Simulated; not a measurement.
# BaAg2S2, r2SCAN +U: a self-consistent calculation at fixed positions

Program: an electronic-structure code (development build), plane waves with its own PAW datasets. The cell is strained, with displaced atoms. It was generated, and needn't be a real material.

## Input

Lengths are in Å, energies in eV and positions fractional. Keys for the starting density, mixing and convergence are left out.

```yaml
crystal:
  lattice:
    - [4.462182, -0.037509, -0.042557]
    - [-2.263575, 3.877696, -0.020524]
    - [-0.069803, -0.079172, 7.350594]
  atoms:
    - { symbol: Ba, position: [0.013703, 0.96641, 0.036522] }
    - { symbol: Ag, position: [0.366451, 0.712102, 0.630798] }
    - { symbol: Ag, position: [0.680305, 0.3396, 0.353806] }
    - { symbol: S, position: [0.344491, 0.634672, 0.268567] }
    - { symbol: S, position: [0.719901, 0.37225, 0.748122] }
kpoints:
  mp_grid: { grid: [5, 5, 3], shift: [0.0, 0.5, 0.5] }
magnetization:
  spin_polarized: false
scf:
  occupations: { method: fermi_dirac }
  lower_state_search: "off"
hamiltonian:
  pseudopotentials: { kind: paw }
  xc: r2scan
  hubbard:
    projectors: all-electron-ortho-atomic
    sites: [{ species: Ag, l: d, u_eff: 1.43 }]
basis:
  ecutwfc: 500
```

## Result

- Free energy: -22988.7842 eV per cell, -4597.7568 eV per atom (its zero depends on the PAW datasets)
- Energy extrapolated to zero smearing: -22988.7842 eV per cell
- Valence electrons: 60
- k-points at the start of the run: 38
- Spin: not polarised

Electrons near each atom are the smooth valence density's integral over a sphere (radii in Å: Ba 1.40, Ag 1.40, S 1.32). The spheres may overlap, only waves up to 11 Å⁻¹ are summed, and the values aren't ionic charges.

| Atom | Electrons |
|---|---|
| Ba 1 | 7.37 |
| Ag 2 | 17.95 |
| Ag 3 | 17.99 |
| S 4 | 5.38 |
| S 5 | 5.27 |

Eigenvalues of the Hubbard occupation matrices (for one spin):

- Ag 2 4d: 0.99 0.99 0.99 1.00 1.00
- Ag 3 4d: 0.99 0.99 0.99 1.00 1.00

Long-wave Fourier components of the smooth valence density, as the integral over the cell of the density times exp(-iG·r), in electrons:

| h k l | d, Å | Re | Im |
|---|---|---|---|
| 0 0 1 | 7.348 | -15.5 | -2.80 |
| 1 -1 0 | 3.891 | -14.6 | -1.16 |
| 0 1 0 | 3.858 | -11.5 | 3.01 |
| 1 0 0 | 3.834 | -13.8 | 2.51 |
| 0 0 2 | 3.674 | -7.71 | -1.87 |
| 1 -1 -1 | 3.447 | 26.0 | -0.46 |
| 0 1 -1 | 3.447 | 25.1 | -3.86 |
| 1 0 -1 | 3.438 | 2.71 | 1.21 |
| 1 -1 1 | 3.430 | 1.82 | -4.05 |
| 0 1 1 | 3.385 | -3.27 | 0.95 |
| 1 0 1 | 3.361 | 25.3 | -2.47 |
| 0 1 -2 | 2.690 | -13.6 | 7.01 |
| 1 0 -2 | 2.690 | 24.5 | -4.25 |
| 1 -1 -2 | 2.679 | -12.0 | 1.65 |

This state isn't known to be the ground state.
